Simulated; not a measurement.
# InPd2Gd, ωPBEh: a self-consistent calculation at fixed positions

Program: an electronic-structure code (development build), plane waves with its own PAW datasets. The cell is a known structure type with other elements put in, at an estimated volume. It was generated, and needn't be a real material.

## Input

Lengths are in Å, energies in eV and positions fractional. Keys for the starting density, mixing and convergence are left out.

```yaml
crystal:
  lattice:
    - [0.0, 3.411021, 3.411021]
    - [3.411021, 0.0, 3.411021]
    - [3.411021, 3.411021, 0.0]
  atoms:
    - { symbol: In, position: [0.0, 0.0, 0.0] }
    - { symbol: Pd, position: [0.25, 0.25, 0.25] }
    - { symbol: Pd, position: [0.75, 0.75, 0.75] }
    - { symbol: Gd, position: [0.5, 0.5, 0.5] }
kpoints:
  mp_grid: { grid: [3, 3, 3], shift: [0, 0, 0] }
magnetization:
  spin_polarized: false
scf:
  occupations: { method: methfessel_paxton, width: 0.0103 }
hamiltonian:
  pseudopotentials: { kind: paw }
  xc: wpbeh
basis:
  ecutwfc: 420
```

## Result

The hybrid ran on the mesh above. Its free energy and density were then corrected to a 5×5×5 mesh, by adding the change that a PBE run showed between the two meshes.

- Free energy: -28866.4695 eV per cell, -7216.6174 eV per atom (its zero depends on the PAW datasets)
- Valence electrons: 67
- Spin: not polarised

Electrons near each atom are the smooth valence density's integral over a sphere (radii in Å: In 1.40, Pd 1.40, Gd 1.40). The spheres may overlap, only waves up to 11 Å⁻¹ are summed, and the values aren't ionic charges.

| Atom | Electrons |
|---|---|
| In 1 | 11.50 |
| Pd 2 | 17.32 |
| Pd 3 | 17.32 |
| Gd 4 | 16.00 |

Long-wave Fourier components of the smooth valence density, as its integral over the cell times exp(-iG·r), in electrons:

| h k l | d, Å | Re | Im |
|---|---|---|---|
| 0 0 1 | 3.939 | -3.60 | 0.00 |
| 0 1 0 | 3.939 | -3.60 | 0.00 |
| 1 0 0 | 3.939 | -3.60 | 0.00 |
| 1 1 1 | 3.939 | -3.60 | 0.00 |
| 0 1 1 | 3.411 | -5.61 | 0.00 |
| 1 0 1 | 3.411 | -5.56 | 0.00 |
| 1 1 0 | 3.411 | -5.63 | 0.00 |
| 0 1 -1 | 2.412 | 33.6 | 0.00 |
| 1 0 -1 | 2.412 | 33.6 | 0.00 |
| 1 1 2 | 2.412 | 33.6 | 0.00 |
| 1 2 1 | 2.412 | 33.6 | 0.00 |
| 1 -1 0 | 2.412 | 33.6 | 0.00 |
| 2 1 1 | 2.412 | 33.6 | 0.00 |
| 0 1 2 | 2.057 | -2.04 | 0.00 |

This state isn't known to be the ground state.
